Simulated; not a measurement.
# Si4Tb4, PBE: a self-consistent calculation at fixed positions

Program: an electronic-structure code (development build), plane waves with its own PAW datasets. The cell is a known structure type with other elements put in, at an estimated volume. It was generated, and needn't be a real material.

## Input

Lengths are in Å, energies in eV and positions fractional. Keys for the starting density, mixing and convergence are left out.

```yaml
crystal:
  lattice:
    - [4.19741878, 0.0, 0.0]
    - [2.09870939, -5.36342348, 0.0]
    - [0.0, 0.0, -7.9399557]
  atoms:
    - { symbol: Si, position: [0.426, 0.148, 0.375] }
    - { symbol: Si, position: [0.426, 0.148, 0.875] }
    - { symbol: Si, position: [0.574, 0.852, 0.125] }
    - { symbol: Si, position: [0.574, 0.852, 0.625] }
    - { symbol: Tb, position: [0.14, 0.72, 0.375], spin: 6.0 }
    - { symbol: Tb, position: [0.14, 0.72, 0.875], spin: 6.0 }
    - { symbol: Tb, position: [0.86, 0.28, 0.125], spin: 6.0 }
    - { symbol: Tb, position: [0.86, 0.28, 0.625], spin: 6.0 }
kpoints:
  mp_grid: { grid: [5, 4, 3], shift: [0.5, 0.0, 0.0] }
magnetization:
  spin_polarized: true
scf:
  occupations: { method: fermi_dirac }
hamiltonian:
  pseudopotentials: { kind: paw }
  xc: pbe
basis:
  ecutwfc: 420
```

## Result

- Free energy: -42324.5927 eV per cell, -5290.5741 eV per atom (its zero depends on the PAW datasets)
- Energy extrapolated to zero smearing: -42324.1667 eV per cell
- Valence electrons: 92
- k-points at the start of the run: 22
- Spin: collinear
- Total spin moment of the cell: about 24.4 μB

Electrons near each atom are the smooth valence density's integral over a sphere (radii in Å: Si 1.40, Tb 1.40). The spheres may overlap, only waves up to 11 Å⁻¹ are summed, and the values aren't ionic charges. The spin moments are the program's own, from other spheres that don't overlap.

| Atom | Electrons | Spin moment, μB |
|---|---|---|
| Si 1 | 3.39 | -0.03 |
| Si 2 | 3.39 | -0.03 |
| Si 3 | 3.39 | -0.03 |
| Si 4 | 3.39 | -0.03 |
| Tb 5 | 16.78 | 5.95 |
| Tb 6 | 16.78 | 5.95 |
| Tb 7 | 16.78 | 5.95 |
| Tb 8 | 16.78 | 5.95 |

Long-wave Fourier components of the smooth valence density, as its integral over the cell times exp(-iG·r), in electrons:

| h k l | d, Å | Re | Im |
|---|---|---|---|
| 0 1 0 | 5.363 | -5.25 | 0.00 |
| 1 0 0 | 3.909 | 28.2 | 0.00 |
| 1 1 0 | 3.909 | 28.2 | 0.00 |
| 0 1 2 | 3.191 | -43.1 | 0.00 |
| 0 1 -2 | 3.191 | 43.1 | 0.00 |
| 1 0 2 | 2.785 | 34.8 | 0.00 |
| 1 0 -2 | 2.785 | -34.8 | 0.00 |
| 1 1 2 | 2.785 | -34.8 | 0.00 |
| 1 1 -2 | 2.785 | 34.8 | 0.00 |
| 1 2 0 | 2.722 | -37.6 | 0.00 |
| 1 -1 0 | 2.722 | -37.6 | 0.00 |
| 0 2 0 | 2.682 | -40.1 | 0.00 |
| 1 2 2 | 2.245 | -17.8 | 0.00 |
| 1 2 -2 | 2.245 | 17.8 | 0.00 |

This state isn't known to be the ground state. An open f shell has many self-consistent states, and a run often ends in a higher one.
